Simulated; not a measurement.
# NBiCa3, PBE: a self-consistent calculation at fixed positions

Program: an electronic-structure code (development build), plane waves with its own PAW datasets. The cell is disordered. It was generated, and needn't be a real material.

## Input

Lengths are in Å, energies in eV and positions fractional. Keys for the starting density, mixing and convergence are left out.

```yaml
crystal:
  lattice:
    - [5.636189, 0.235526, -1.174339]
    - [-0.059349, 4.49302, 0.578969]
    - [0.834149, 1.046004, 4.888075]
  atoms:
    - { symbol: "N", position: [0.984939, 0.639404, 0.477395] }
    - { symbol: Bi, position: [0.458411, 0.605416, 0.594863] }
    - { symbol: Ca, position: [0.210755, 0.407028, 0.14226] }
    - { symbol: Ca, position: [0.051101, 0.050198, 0.727245] }
    - { symbol: Ca, position: [0.56882, 0.959224, 0.998893] }
kpoints:
  mp_grid: { grid: [3, 4, 4], shift: [0.5, 0.5, 0.0] }
magnetization:
  spin_polarized: false
scf:
  occupations: { method: fermi_dirac }
  lower_state_search: "off"
hamiltonian:
  pseudopotentials: { kind: paw }
  xc: pbe
basis:
  ecutwfc: 420
```

## Result

- Free energy: -18229.6079 eV per cell, -3645.9216 eV per atom (its zero depends on the PAW datasets)
- Energy extrapolated to zero smearing: -18229.5529 eV per cell
- Valence electrons: 50
- k-points at the start of the run: 24
- Spin: not polarised

Electrons near each atom are the smooth valence density's integral over a sphere (radii in Å: N 1.02, Bi 1.40, Ca 1.40). The spheres may overlap, only waves up to 11 Å⁻¹ are summed, and the values aren't ionic charges.

| Atom | Electrons |
|---|---|
| N 1 | 4.44 |
| Bi 2 | 13.03 |
| Ca 3 | 8.59 |
| Ca 4 | 8.56 |
| Ca 5 | 8.61 |

Long-wave Fourier components of the smooth valence density, as its integral over the cell times exp(-iG·r), in electrons:

| h k l | d, Å | Re | Im |
|---|---|---|---|
| 1 0 0 | 5.760 | -5.06 | -9.90 |
| 0 0 1 | 4.789 | -2.68 | 7.44 |
| 0 1 0 | 4.283 | -3.49 | 5.62 |
| 0 1 1 | 3.883 | 7.47 | -1.82 |
| 1 0 -1 | 3.737 | -0.70 | 1.66 |
| 1 0 1 | 3.631 | -3.50 | -0.36 |
| 1 1 0 | 3.455 | -0.06 | 0.64 |
| 1 -1 0 | 3.419 | 6.71 | 13.7 |
| 1 -1 -1 | 3.240 | -6.62 | -2.94 |
| 1 1 1 | 3.199 | -4.27 | 16.9 |
| 2 0 0 | 2.880 | 12.9 | -5.41 |
| 0 1 -1 | 2.775 | 11.0 | -11.7 |
| 1 1 -1 | 2.524 | -17.3 | -6.75 |
| 2 0 -1 | 2.501 | -6.83 | -17.5 |

This state isn't known to be the ground state.
